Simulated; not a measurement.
# V2F4, PBE +U: a self-consistent calculation at fixed positions

Program: an electronic-structure code (development build), plane waves with its own PAW datasets. The cell is a known structure type with other elements put in, at an estimated volume. It was generated, and needn't be a real material.

## Input

Lengths are in Å, energies in eV and positions fractional. Keys for the starting density, mixing and convergence are left out.

```yaml
crystal:
  lattice:
    - [5.00651492, 0.0, 0.0]
    - [0.0, 5.00651492, 0.0]
    - [0.0, 0.0, 3.29104098]
  atoms:
    - { symbol: V, position: [0.0, 0.0, 0.0], spin: 3.0 }
    - { symbol: V, position: [0.5, 0.5, 0.5], spin: -3.0 }
    - { symbol: F, position: [0.304, 0.304, 0.0] }
    - { symbol: F, position: [0.696, 0.696, 0.0] }
    - { symbol: F, position: [0.804, 0.196, 0.5] }
    - { symbol: F, position: [0.196, 0.804, 0.5] }
kpoints:
  mp_grid: { grid: [4, 4, 6], shift: [0.5, 0.5, 0.0] }
magnetization:
  spin_polarized: true
scf:
  occupations: { method: fermi_dirac, width: 0.0368 }
hamiltonian:
  pseudopotentials: { kind: paw }
  xc: pbe
  hubbard:
    projectors: all-electron-ortho-atomic
    sites: [{ species: V, l: d, u_eff: 1.8 }]
basis:
  ecutwfc: 420
```

## Result

- Free energy: -9060.8871 eV per cell, -1510.1478 eV per atom (its zero depends on the PAW datasets)
- Energy extrapolated to zero smearing: -9060.8871 eV per cell
- Valence electrons: 54
- k-points at the start of the run: 24
- Spin: collinear
- Total spin moment of the cell: about 0.0 μB

Electrons near each atom are the smooth valence density's integral over a sphere (radii in Å: V 1.40, F 0.96). The spheres may overlap, only waves up to 11 Å⁻¹ are summed, and the values aren't ionic charges. The spin moments are the program's own, from other spheres that don't overlap.

| Atom | Electrons | Spin moment, μB |
|---|---|---|
| V 1 | 11.95 | 2.32 |
| V 2 | 11.95 | -2.32 |
| F 3 | 6.72 | -0.01 |
| F 4 | 6.72 | -0.01 |
| F 5 | 6.72 | 0.01 |
| F 6 | 6.72 | 0.01 |

Long-wave Fourier components of the smooth valence density, as its integral over the cell times exp(-iG·r), in electrons:

| h k l | d, Å | Re | Im |
|---|---|---|---|
| 1 1 0 | 3.540 | 21.0 | 0.00 |
| 1 -1 0 | 3.540 | 21.0 | 0.00 |
| 0 1 1 | 2.750 | 8.79 | 0.00 |
| 0 1 -1 | 2.750 | 8.79 | 0.00 |
| 1 0 1 | 2.750 | 8.79 | 0.00 |
| 1 0 -1 | 2.750 | 8.79 | 0.00 |
| 0 2 0 | 2.503 | -0.55 | 0.00 |
| 2 0 0 | 2.503 | -0.55 | 0.00 |
| 1 1 1 | 2.410 | -16.9 | 0.00 |
| 1 1 -1 | 2.410 | -16.9 | 0.00 |
| 1 -1 1 | 2.410 | 16.9 | 0.00 |
| 1 -1 -1 | 2.410 | 16.9 | 0.00 |
| 1 2 0 | 2.239 | 10.6 | 0.00 |
| 1 -2 0 | 2.239 | -10.6 | 0.00 |

This state isn't known to be the ground state.
